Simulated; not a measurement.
# Na6O6, PBE: a self-consistent calculation at fixed positions

Program: an electronic-structure code (development build), plane waves with its own PAW datasets. The cell is strained, with displaced atoms. It was generated, and needn't be a real material.

## Input

Lengths are in Å, energies in eV and positions fractional. Keys for the starting density, mixing and convergence are left out.

```yaml
crystal:
  lattice:
    - [6.209927, 0.230176, -0.096975]
    - [-2.905625, 5.124345, -0.001919]
    - [-0.06967, -0.041816, 4.437849]
  atoms:
    - { symbol: Na, position: [0.291208, 0.007534, 0.975132] }
    - { symbol: Na, position: [0.696154, 0.699004, 0.996796] }
    - { symbol: Na, position: [0.985868, 0.270094, 0.981306] }
    - { symbol: Na, position: [0.642052, 0.010599, 0.490992] }
    - { symbol: Na, position: [0.377279, 0.374948, 0.526182] }
    - { symbol: Na, position: [0.994529, 0.634382, 0.507799] }
    - { symbol: O, position: [0.000388, 0.034649, 0.6816] }
    - { symbol: O, position: [0.968843, 0.993007, 0.341308] }
    - { symbol: O, position: [0.345237, 0.678788, 0.168185] }
    - { symbol: O, position: [0.314872, 0.667955, 0.829349] }
    - { symbol: O, position: [0.659227, 0.337265, 0.164006] }
    - { symbol: O, position: [0.637081, 0.351034, 0.831009] }
kpoints:
  mp_grid: { grid: [3, 4, 4], shift: [0.5, 0.0, 0.0] }
magnetization:
  spin_polarized: false
scf:
  occupations: { method: fermi_dirac }
  lower_state_search: "off"
hamiltonian:
  pseudopotentials: { kind: paw }
  xc: pbe
basis:
  ecutwfc: 420
```

## Result

- Free energy: -12319.9613 eV per cell, -1026.6634 eV per atom (its zero depends on the PAW datasets)
- Energy extrapolated to zero smearing: -12319.9613 eV per cell
- Valence electrons: 90
- k-points at the start of the run: 26
- Spin: not polarised

Electrons near each atom are the smooth valence density's integral over a sphere (radii in Å: Na 1.40, O 0.95). The spheres may overlap, only waves up to 11 Å⁻¹ are summed, and the values aren't ionic charges.

| Atom | Electrons |
|---|---|
| Na 1 | 8.63 |
| Na 2 | 8.75 |
| Na 3 | 8.73 |
| Na 4 | 8.50 |
| Na 5 | 8.52 |
| Na 6 | 8.40 |
| O 7 | 5.68 |
| O 8 | 5.65 |
| O 9 | 5.64 |
| O 10 | 5.66 |
| O 11 | 5.68 |
| O 12 | 5.71 |

Long-wave Fourier components of the smooth valence density, as the integral over the cell of the density times exp(-iG·r), in electrons:

| h k l | d, Å | Re | Im |
|---|---|---|---|
| 1 0 0 | 5.513 | -0.49 | 1.70 |
| 0 1 0 | 5.228 | 1.07 | -1.24 |
| 1 -1 0 | 5.163 | 3.14 | 0.62 |
| 0 0 1 | 4.436 | 5.37 | 3.87 |
| 1 0 -1 | 3.518 | -8.02 | -1.92 |
| 0 1 -1 | 3.412 | -5.27 | 0.89 |
| 1 0 1 | 3.397 | -0.82 | -0.17 |
| 1 -1 -1 | 3.393 | -3.38 | -2.57 |
| 0 1 1 | 3.354 | -0.44 | -0.91 |
| 1 -1 1 | 3.337 | -1.01 | 0.70 |
| 1 1 0 | 3.139 | 10.9 | 0.18 |
| 2 -1 0 | 3.097 | 5.62 | 5.08 |
| 1 -2 0 | 2.945 | 5.52 | 6.17 |
| 2 0 0 | 2.756 | 2.24 | 1.44 |

This state isn't known to be the ground state.
